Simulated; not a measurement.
# Ca2Pb6, PBE: a self-consistent calculation at fixed positions

Program: an electronic-structure code (development build), plane waves with its own PAW datasets. The cell is strained, with displaced atoms. It was generated, and needn't be a real material.

## Input

Lengths are in Å, energies in eV and positions fractional. Keys for the starting density, mixing and convergence are left out.

```yaml
crystal:
  lattice:
    - [9.91532, -0.103124, -0.161423]
    - [-0.051562, 4.91081, 0.027282]
    - [-0.080712, 0.027282, 4.959013]
  atoms:
    - { symbol: Ca, position: [0.004205, 0.009569, 0.971826] }
    - { symbol: Ca, position: [0.494318, 0.021157, 0.000626] }
    - { symbol: Pb, position: [0.995177, 0.488689, 0.528459] }
    - { symbol: Pb, position: [0.488792, 0.509746, 0.496893] }
    - { symbol: Pb, position: [0.253632, 0.022292, 0.483953] }
    - { symbol: Pb, position: [0.751756, 0.001118, 0.474723] }
    - { symbol: Pb, position: [0.245018, 0.501412, 0.014508] }
    - { symbol: Pb, position: [0.749876, 0.510376, 0.010042] }
kpoints:
  mp_grid: { grid: [2, 4, 4], shift: [0.0, 0.0, 0.0] }
magnetization:
  spin_polarized: false
scf:
  occupations: { method: fermi_dirac }
  lower_state_search: "off"
hamiltonian:
  pseudopotentials: { kind: paw }
  xc: pbe
basis:
  ecutwfc: 420
```

## Result

- Free energy: -75074.5364 eV per cell, -9384.3171 eV per atom (its zero depends on the PAW datasets)
- Energy extrapolated to zero smearing: -75074.4603 eV per cell
- Valence electrons: 104
- k-points at the start of the run: 20
- Spin: not polarised

Electrons near each atom are the smooth valence density's integral over a sphere (radii in Å: Ca 1.40, Pb 1.40). The spheres may overlap, only waves up to 11 Å⁻¹ are summed, and the values aren't ionic charges.

| Atom | Electrons |
|---|---|
| Ca 1 | 8.42 |
| Ca 2 | 8.40 |
| Pb 3 | 12.02 |
| Pb 4 | 12.02 |
| Pb 5 | 12.03 |
| Pb 6 | 12.01 |
| Pb 7 | 12.03 |
| Pb 8 | 12.00 |

Long-wave Fourier components of the smooth valence density, as its integral over the cell times exp(-iG·r), in electrons:

| h k l | d, Å | Re | Im |
|---|---|---|---|
| 1 0 0 | 9.910 | 0.28 | -1.09 |
| 0 0 1 | 4.957 | -6.17 | -1.44 |
| 2 0 0 | 4.955 | -6.47 | 2.36 |
| 0 1 0 | 4.910 | -6.44 | -2.36 |
| 1 0 -1 | 4.492 | 0.19 | -3.28 |
| 1 -1 0 | 4.436 | 1.52 | 0.86 |
| 1 0 1 | 4.377 | 0.72 | 3.35 |
| 1 1 0 | 4.364 | -2.27 | -0.71 |
| 2 0 -1 | 3.562 | -4.90 | -8.87 |
| 2 -1 0 | 3.524 | -4.83 | 0.19 |
| 0 1 1 | 3.507 | -4.80 | -0.42 |
| 0 1 -1 | 3.470 | -4.94 | 1.94 |
| 2 1 0 | 3.452 | -4.61 | -1.14 |
| 2 0 1 | 3.449 | -4.74 | 3.23 |

This state isn't known to be the ground state.
